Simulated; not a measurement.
# Ca3NPSr2Cl2, r2SCAN: a self-consistent calculation at fixed positions

Program: an electronic-structure code (development build), plane waves with its own PAW datasets. The cell is a stack of two films. It was generated, and needn't be a real material.

## Input

Lengths are in Å, energies in eV and positions fractional. Keys for the starting density, mixing and convergence are left out.

```yaml
crystal:
  lattice:
    - [4.398095, 0.09143, -0.032664]
    - [0.09143, 4.496781, 0.011168]
    - [-0.083408, 0.028517, 11.243363]
  atoms:
    - { symbol: Ca, position: [0.374888, 0.811935, 0.111747] }
    - { symbol: Ca, position: [0.395391, 0.322129, 0.354354] }
    - { symbol: Ca, position: [0.867884, 0.312314, 0.11625] }
    - { symbol: "N", position: [0.374866, 0.300255, 0.122208] }
    - { symbol: P, position: [0.866256, 0.796346, 0.356988] }
    - { symbol: Sr, position: [0.760603, 0.439395, 0.622185] }
    - { symbol: Sr, position: [0.257639, 0.929781, 0.842547] }
    - { symbol: Cl, position: [0.257306, 0.944273, 0.615968] }
    - { symbol: Cl, position: [0.759865, 0.454363, 0.847551] }
kpoints:
  mp_grid: { grid: [4, 4, 2], shift: [0.5, 0.5, 0.0] }
magnetization:
  spin_polarized: false
scf:
  occupations: { method: fermi_dirac }
  lower_state_search: "off"
hamiltonian:
  pseudopotentials: { kind: paw }
  xc: r2scan
basis:
  ecutwfc: 500
```

## Result

- Free energy: -15895.9225 eV per cell, -1766.2136 eV per atom (its zero depends on the PAW datasets)
- Energy extrapolated to zero smearing: -15895.8570 eV per cell
- Valence electrons: 74
- k-points at the start of the run: 16
- Spin: not polarised

Electrons near each atom are the smooth valence density's integral over a sphere (radii in Å: Ca 1.40, N 1.02, P 1.39, Sr 1.40, Cl 1.28). The spheres may overlap, only waves up to 11 Å⁻¹ are summed, and the values aren't ionic charges.

| Atom | Electrons |
|---|---|
| Ca 1 | 8.72 |
| Ca 2 | 8.39 |
| Ca 3 | 8.75 |
| N 4 | 4.88 |
| P 5 | 4.29 |
| Sr 6 | 8.10 |
| Sr 7 | 8.13 |
| Cl 8 | 6.29 |
| Cl 9 | 6.31 |

Long-wave Fourier components of the smooth valence density, as its integral over the cell times exp(-iG·r), in electrons:

| h k l | d, Å | Re | Im |
|---|---|---|---|
| 0 0 1 | 11.242 | 6.42 | -3.12 |
| 0 0 2 | 5.621 | -4.60 | -10.1 |
| 0 1 0 | 4.494 | -3.81 | -6.86 |
| 1 0 0 | 4.395 | -6.65 | -4.84 |
| 0 1 1 | 4.181 | -4.72 | 2.75 |
| 0 1 -1 | 4.165 | 7.87 | -2.67 |
| 1 0 -1 | 4.114 | 2.76 | -7.61 |
| 1 0 1 | 4.073 | -3.89 | 2.61 |
| 0 0 3 | 3.747 | -4.91 | -8.07 |
| 0 1 2 | 3.519 | -2.01 | 1.90 |
| 0 1 -2 | 3.501 | 2.87 | -0.37 |
| 1 0 -2 | 3.488 | -0.71 | 1.07 |
| 1 0 2 | 3.437 | 2.04 | 0.47 |
| 1 1 0 | 3.209 | 6.21 | -16.7 |

This state isn't known to be the ground state.
